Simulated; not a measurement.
# RhS2, r2SCAN: a self-consistent calculation at fixed positions

Program: an electronic-structure code (development build), plane waves with its own PAW datasets. The cell is a known structure type with other elements put in, at an estimated volume. It was generated, and needn't be a real material.

## Input

Lengths are in Å, energies in eV and positions fractional. Keys for the starting density, mixing and convergence are left out.

```yaml
crystal:
  lattice:
    - [4.316241, 0.0, 0.0]
    - [0.0, 4.316241, 0.0]
    - [0.0, 0.0, 2.843351]
  atoms:
    - { symbol: Rh, position: [0.0, 0.0, 0.0] }
    - { symbol: S, position: [0.0, 0.5, 0.5] }
    - { symbol: S, position: [0.5, 0.0, 0.5] }
kpoints:
  mp_grid: { grid: [4, 4, 6], shift: [0.0, 0.0, 0.0] }
magnetization:
  spin_polarized: false
scf:
  occupations: { method: cold, width: 0.0157 }
  lower_state_search: "off"
hamiltonian:
  pseudopotentials: { kind: paw }
  xc: r2scan
basis:
  ecutwfc: 500
```

## Result

- Free energy: -8225.7784 eV per cell, -2741.9261 eV per atom (its zero depends on the PAW datasets)
- Energy extrapolated to zero smearing: -8225.7783 eV per cell
- Valence electrons: 29
- k-points at the start of the run: 24
- Spin: not polarised

Electrons near each atom are the smooth valence density's integral over a sphere (radii in Å: Rh 1.40, S 1.32). The spheres may overlap, only waves up to 11 Å⁻¹ are summed, and the values aren't ionic charges.

| Atom | Electrons |
|---|---|
| Rh 1 | 16.20 |
| S 2 | 5.16 |
| S 3 | 5.16 |

Long-wave Fourier components of the smooth valence density, as its integral over the cell times exp(-iG·r), in electrons:

| h k l | d, Å | Re | Im |
|---|---|---|---|
| 0 1 0 | 4.316 | 13.3 | 0.00 |
| 1 0 0 | 4.316 | 13.3 | 0.00 |
| 1 1 0 | 3.052 | 5.66 | 0.00 |
| 1 -1 0 | 3.052 | 5.66 | 0.00 |
| 0 0 1 | 2.843 | 5.59 | 0.00 |
| 0 1 1 | 2.374 | 8.47 | 0.00 |
| 0 1 -1 | 2.374 | 8.47 | 0.00 |
| 1 0 1 | 2.374 | 8.47 | 0.00 |
| 1 0 -1 | 2.374 | 8.47 | 0.00 |
| 0 2 0 | 2.158 | 9.62 | 0.00 |
| 2 0 0 | 2.158 | 9.62 | 0.00 |
| 1 1 1 | 2.080 | 8.96 | 0.00 |
| 1 1 -1 | 2.080 | 8.96 | 0.00 |
| 1 -1 1 | 2.080 | 8.96 | 0.00 |

This state isn't known to be the ground state.
